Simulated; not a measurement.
# IrSi7Pt4Se8, LDA: a self-consistent calculation at fixed positions

Program: an electronic-structure code (development build), plane waves with its own PAW datasets. The cell is a crystal's, with a point defect. It was generated, and needn't be a real material.

## Input

Lengths are in Å, energies in eV and positions fractional. Keys for the starting density, mixing and convergence are left out.

```yaml
crystal:
  lattice:
    - [-0.031178, -0.074049, 6.614823]
    - [8.699071, -6.416351, 3.339741]
    - [4.378872, 3.226369, -1.710559]
  atoms:
    - { symbol: Ir, position: [0.246057, 0.347982, 0.674398] }
    - { symbol: Si, position: [0.231864, 0.854369, 0.696665] }
    - { symbol: Si, position: [0.757515, 0.348379, 0.692707] }
    - { symbol: Si, position: [0.726616, 0.847091, 0.701296] }
    - { symbol: Si, position: [0.252198, 0.153933, 0.318337] }
    - { symbol: Si, position: [0.236993, 0.648881, 0.306689] }
    - { symbol: Si, position: [0.746945, 0.152024, 0.301285] }
    - { symbol: Si, position: [0.746284, 0.661793, 0.288178] }
    - { symbol: Pt, position: [0.018101, 0.995091, 0.012084] }
    - { symbol: Pt, position: [0.014843, 0.496402, 0.00821] }
    - { symbol: Pt, position: [0.493283, 0.001801, 0.004284] }
    - { symbol: Pt, position: [0.484433, 0.497673, 0.004757] }
    - { symbol: Se, position: [0.359076, 0.395013, 0.210321] }
    - { symbol: Se, position: [0.346112, 0.89973, 0.209473] }
    - { symbol: Se, position: [0.848638, 0.398533, 0.200106] }
    - { symbol: Se, position: [0.874371, 0.885118, 0.221172] }
    - { symbol: Se, position: [0.161973, 0.116378, 0.787857] }
    - { symbol: Se, position: [0.135243, 0.611662, 0.75542] }
    - { symbol: Se, position: [0.653361, 0.109587, 0.773979] }
    - { symbol: Se, position: [0.644951, 0.608684, 0.776755] }
kpoints:
  mp_grid: { grid: [3, 2, 4], shift: [0.0, 0.5, 0.5] }
magnetization:
  spin_polarized: false
scf:
  occupations: { method: fermi_dirac }
  lower_state_search: "off"
hamiltonian:
  pseudopotentials: { kind: paw }
  xc: lda
total_charge: 1
basis:
  ecutwfc: 420
```

## Result

- Free energy: -107957.4877 eV per cell, -5397.8744 eV per atom (its zero depends on the PAW datasets)
- Energy extrapolated to zero smearing: -107957.3258 eV per cell
- Valence electrons: 244
- k-points at the start of the run: 12
- Spin: not polarised

Electrons near each atom are the smooth valence density's integral over a sphere (radii in Å: Ir 1.40, Si 1.40, Pt 1.40, Se 1.40). The spheres may overlap, only waves up to 11 Å⁻¹ are summed, and the values aren't ionic charges.

| Atom | Electrons |
|---|---|
| Ir 1 | 15.53 |
| Si 2 | 2.71 |
| Si 3 | 2.66 |
| Si 4 | 2.70 |
| Si 5 | 2.69 |
| Si 6 | 2.72 |
| Si 7 | 2.67 |
| Si 8 | 2.68 |
| Pt 9 | 18.31 |
| Pt 10 | 18.15 |
| Pt 11 | 18.14 |
| Pt 12 | 18.24 |
| Se 13 | 16.48 |
| Se 14 | 16.59 |
| Se 15 | 15.89 |
| Se 16 | 15.67 |
| Se 17 | 16.03 |
| Se 18 | 15.76 |
| Se 19 | 15.55 |
| Se 20 | 15.55 |

Long-wave Fourier components of the smooth valence density, as its integral over the cell times exp(-iG·r), in electrons:

| h k l | d, Å | Re | Im |
|---|---|---|---|
| 0 1 0 | 10.298 | -8.01 | -10.4 |
| 1 1 0 | 6.165 | -10.8 | 7.99 |
| 1 0 0 | 5.821 | 1.60 | -18.2 |
| 0 1 1 | 5.305 | 13.0 | -4.45 |
| 0 0 1 | 5.169 | 69.2 | 8.45 |
| 0 2 0 | 5.149 | 71.7 | 11.8 |
| 1 0 -1 | 4.928 | -9.58 | 2.93 |
| 1 2 0 | 4.882 | 9.39 | 0.99 |
| 1 1 -1 | 4.504 | 9.33 | 5.32 |
| 1 -1 0 | 4.404 | 9.48 | 0.99 |
| 1 -1 -1 | 4.389 | 6.25 | -10.7 |
| 0 2 1 | 4.364 | 140 | -7.65 |
| 0 1 -1 | 4.146 | -5.49 | 7.94 |
| 1 2 -1 | 3.621 | 0.71 | -11.1 |

This state isn't known to be the ground state.
